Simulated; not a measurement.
# EuCl2, r2SCAN +U: a self-consistent calculation at fixed positions

Program: an electronic-structure code (development build), plane waves with its own PAW datasets. The cell is a known structure type with other elements put in, at an estimated volume. It was generated, and needn't be a real material.

## Input

Lengths are in Å, energies in eV and positions fractional. Keys for the starting density, mixing and convergence are left out.

```yaml
crystal:
  lattice:
    - [0.0, 3.38594835, 3.38594835]
    - [3.38594835, 0.0, 3.38594835]
    - [3.38594835, 3.38594835, 0.0]
  atoms:
    - { symbol: Eu, position: [0.0, 0.0, 0.0], spin: 7.0 }
    - { symbol: Cl, position: [0.25, 0.25, 0.25] }
    - { symbol: Cl, position: [0.75, 0.75, 0.75] }
kpoints:
  mp_grid: { grid: [5, 5, 5], shift: [0.0, 0.0, 0.0] }
magnetization:
  spin_polarized: true
scf:
  occupations: { method: fermi_dirac, width: 0.0623 }
hamiltonian:
  pseudopotentials: { kind: paw }
  xc: r2scan
  hubbard:
    projectors: all-electron-ortho-atomic
    sites: [{ species: Eu, l: f, u_eff: 5.74 }]
basis:
  ecutwfc: 500
```

## Result

- Free energy: -10955.3296 eV per cell, -3651.7765 eV per atom (its zero depends on the PAW datasets)
- Energy extrapolated to zero smearing: -10955.3296 eV per cell
- Valence electrons: 31
- k-points at the start of the run: 10
- Spin: collinear
- Total spin moment of the cell: about 7.0 μB

Electrons near each atom are the smooth valence density's integral over a sphere (radii in Å: Eu 1.40, Cl 1.28). The spheres may overlap, only waves up to 11 Å⁻¹ are summed, and the values aren't ionic charges. The spin moments are the program's own, from other spheres that don't overlap.

| Atom | Electrons | Spin moment, μB |
|---|---|---|
| Eu 1 | 14.83 | 6.91 |
| Cl 2 | 6.31 | -0.02 |
| Cl 3 | 6.31 | -0.02 |

Eigenvalues of the Hubbard occupation matrices (spin up; spin down):

- Eu 1 4f: 1.00 1.00 1.00 1.00 1.00 1.00 1.00; 0.00 0.00 0.00 0.00 0.00 0.00 0.00

Long-wave Fourier components of the smooth valence density, as the integral over the cell of the density times exp(-iG·r), in electrons:

| h k l | d, Å | Re | Im |
|---|---|---|---|
| 0 0 1 | 3.910 | 11.8 | 0.00 |
| 0 1 0 | 3.910 | 11.8 | 0.00 |
| 1 0 0 | 3.910 | 11.8 | 0.00 |
| 1 1 1 | 3.910 | 11.8 | 0.00 |
| 0 1 1 | 3.386 | 2.49 | 0.00 |
| 1 0 1 | 3.386 | 2.49 | 0.00 |
| 1 1 0 | 3.386 | 2.49 | 0.00 |
| 0 1 -1 | 2.394 | 12.6 | 0.00 |
| 1 0 -1 | 2.394 | 12.6 | 0.00 |
| 1 1 2 | 2.394 | 12.6 | 0.00 |
| 1 2 1 | 2.394 | 12.6 | 0.00 |
| 1 -1 0 | 2.394 | 12.6 | 0.00 |
| 2 1 1 | 2.394 | 12.6 | 0.00 |
| 0 1 2 | 2.042 | 6.31 | 0.00 |

This state isn't known to be the ground state.
